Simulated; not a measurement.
# B8Os6Sc2, r2SCAN: a self-consistent calculation at fixed positions

Program: an electronic-structure code (development build), plane waves with its own PAW datasets. The cell is strained, with displaced atoms. It was generated, and needn't be a real material.

## Input

Lengths are in Å, energies in eV and positions fractional. Keys for the starting density, mixing and convergence are left out.

```yaml
crystal:
  lattice:
    - [2.97403, 0.003303, -0.020153]
    - [1.480411, -5.940351, 0.017774]
    - [0.067073, 0.046361, -9.715279]
  atoms:
    - { symbol: B, position: [0.622645, 0.707538, 0.735493] }
    - { symbol: B, position: [0.364515, 0.284243, 0.262848] }
    - { symbol: Os, position: [0.264016, 0.602131, 0.398679] }
    - { symbol: Os, position: [0.801911, 0.431333, 0.878473] }
    - { symbol: Os, position: [0.825064, 0.395216, 0.609035] }
    - { symbol: Os, position: [0.23921, 0.630566, 0.123301] }
    - { symbol: B, position: [0.388702, 0.232411, 0.762569] }
    - { symbol: B, position: [0.633135, 0.728899, 0.232144] }
    - { symbol: Sc, position: [0.465329, 0.003224, 0.993389] }
    - { symbol: Sc, position: [0.54109, 0.988263, 0.483612] }
    - { symbol: B, position: [0.199781, 0.683291, 0.876273] }
    - { symbol: B, position: [0.813805, 0.307117, 0.373034] }
    - { symbol: B, position: [0.86312, 0.325453, 0.102333] }
    - { symbol: B, position: [0.181261, 0.681315, 0.602603] }
    - { symbol: Os, position: [0.001245, 0.991058, 0.732915] }
    - { symbol: Os, position: [0.057331, 0.029108, 0.256957] }
kpoints:
  mp_grid: { grid: [6, 3, 2], shift: [0.5, 0.0, 0.5] }
magnetization:
  spin_polarized: false
scf:
  occupations: { method: fermi_dirac }
  lower_state_search: "off"
hamiltonian:
  pseudopotentials: { kind: paw }
  xc: r2scan
basis:
  ecutwfc: 500
```

## Result

- Free energy: -73922.9208 eV per cell, -4620.1826 eV per atom (its zero depends on the PAW datasets)
- Energy extrapolated to zero smearing: -73922.8443 eV per cell
- Valence electrons: 142
- k-points at the start of the run: 18
- Spin: not polarised

Electrons near each atom are the smooth valence density's integral over a sphere (radii in Å: B 1.15, Os 1.40, Sc 1.40). The spheres may overlap, only waves up to 11 Å⁻¹ are summed, and the values aren't ionic charges.

| Atom | Electrons |
|---|---|
| B 1 | 3.31 |
| B 2 | 3.40 |
| Os 3 | 15.37 |
| Os 4 | 15.42 |
| Os 5 | 15.24 |
| Os 6 | 15.61 |
| B 7 | 3.41 |
| B 8 | 3.88 |
| Sc 9 | 9.69 |
| Sc 10 | 9.92 |
| B 11 | 3.20 |
| B 12 | 3.40 |
| B 13 | 2.84 |
| B 14 | 3.33 |
| Os 15 | 15.50 |
| Os 16 | 15.63 |

Long-wave Fourier components of the smooth valence density, as its integral over the cell times exp(-iG·r), in electrons:

| h k l | d, Å | Re | Im |
|---|---|---|---|
| 0 0 1 | 9.714 | -4.30 | -0.28 |
| 0 1 0 | 5.942 | -3.05 | 2.87 |
| 0 1 -1 | 5.090 | -12.3 | 4.03 |
| 0 1 1 | 5.048 | 11.1 | -0.53 |
| 0 0 2 | 4.857 | -8.46 | 0.54 |
| 0 1 -2 | 3.778 | -12.6 | 3.87 |
| 0 1 2 | 3.743 | -9.79 | 1.13 |
| 0 0 3 | 3.238 | -0.82 | -1.09 |
| 0 2 0 | 2.971 | 31.3 | -4.59 |
| 1 0 0 | 2.886 | 10.3 | -4.57 |
| 1 1 0 | 2.883 | 18.9 | -9.11 |
| 0 1 -3 | 2.855 | -7.52 | -2.17 |
| 0 2 -1 | 2.849 | 20.0 | -6.50 |
| 0 2 1 | 2.833 | -22.2 | 2.50 |

This state isn't known to be the ground state.
